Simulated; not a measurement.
# Pd10Be4, PBE: a self-consistent calculation at fixed positions

Program: an electronic-structure code (development build), plane waves with its own PAW datasets. The cell is a known structure type with other elements put in, then strained and with its atoms displaced. It was generated, and needn't be a real material.

## Input

Lengths are in Å, energies in eV and positions fractional. Keys for the starting density, mixing and convergence are left out.

```yaml
crystal:
  lattice:
    - [8.275096, -0.007149, -0.007037]
    - [-0.003076, 3.577689, -0.001175]
    - [-0.772635, -0.001246, 5.819701]
  atoms:
    - { symbol: Pd, position: [0.425794, 0.032776, 0.274976] }
    - { symbol: Pd, position: [0.893926, 0.471042, 0.262531] }
    - { symbol: Be, position: [0.517388, 0.518808, 0.01112] }
    - { symbol: Pd, position: [0.570056, 0.004658, 0.714576] }
    - { symbol: Pd, position: [0.226528, 0.440875, 0.121974] }
    - { symbol: Be, position: [0.014079, 0.044117, 0.997811] }
    - { symbol: Pd, position: [0.289553, 0.014912, 0.878211] }
    - { symbol: Pd, position: [0.064964, 0.509085, 0.714116] }
    - { symbol: Pd, position: [0.676662, 0.007744, 0.142594] }
    - { symbol: Be, position: [0.646856, 0.483827, 0.411299] }
    - { symbol: Be, position: [0.155019, 0.084402, 0.452387] }
    - { symbol: Pd, position: [0.353069, 0.454006, 0.575675] }
    - { symbol: Pd, position: [0.856516, 0.022376, 0.578781] }
    - { symbol: Pd, position: [0.789109, 0.53953, 0.822942] }
kpoints:
  mp_grid: { grid: [3, 5, 3], shift: [0.0, 0.0, 0.5] }
magnetization:
  spin_polarized: false
scf:
  occupations: { method: fermi_dirac }
  lower_state_search: "off"
hamiltonian:
  pseudopotentials: { kind: paw }
  xc: pbe
basis:
  ecutwfc: 420
```

## Result

- Free energy: -70096.9099 eV per cell, -5006.9221 eV per atom (its zero depends on the PAW datasets)
- Energy extrapolated to zero smearing: -70096.7680 eV per cell
- Valence electrons: 188
- k-points at the start of the run: 23
- Spin: not polarised

Electrons near each atom are the smooth valence density's integral over a sphere (radii in Å: Pd 1.40, Be 1.31). The spheres may overlap, only waves up to 11 Å⁻¹ are summed, and the values aren't ionic charges.

| Atom | Electrons |
|---|---|
| Pd 1 | 17.98 |
| Pd 2 | 17.55 |
| Be 3 | 2.17 |
| Pd 4 | 17.71 |
| Pd 5 | 17.97 |
| Be 6 | 1.94 |
| Pd 7 | 17.98 |
| Pd 8 | 17.74 |
| Pd 9 | 17.85 |
| Be 10 | 2.11 |
| Be 11 | 2.04 |
| Pd 12 | 17.74 |
| Pd 13 | 17.84 |
| Pd 14 | 17.82 |

Long-wave Fourier components of the smooth valence density, as its integral over the cell times exp(-iG·r), in electrons:

| h k l | d, Å | Re | Im |
|---|---|---|---|
| 1 0 0 | 8.202 | -6.44 | 1.55 |
| 0 0 1 | 5.819 | 1.22 | 14.8 |
| 1 0 -1 | 5.074 | -2.30 | -12.5 |
| 1 0 1 | 4.474 | -3.13 | 0.95 |
| 2 0 0 | 4.101 | -22.2 | 26.9 |
| 2 0 -1 | 3.583 | -34.0 | -21.5 |
| 0 1 0 | 3.578 | 1.42 | -14.4 |
| 1 -1 0 | 3.281 | -30.4 | 11.4 |
| 1 1 0 | 3.277 | -48.5 | 16.8 |
| 2 0 1 | 3.161 | -14.7 | -20.5 |
| 0 1 -1 | 3.049 | 9.66 | 5.11 |
| 0 1 1 | 3.047 | -6.11 | -0.65 |
| 1 -1 -1 | 2.925 | -13.8 | -19.6 |
| 1 1 -1 | 2.923 | -16.4 | -19.7 |

This state isn't known to be the ground state.
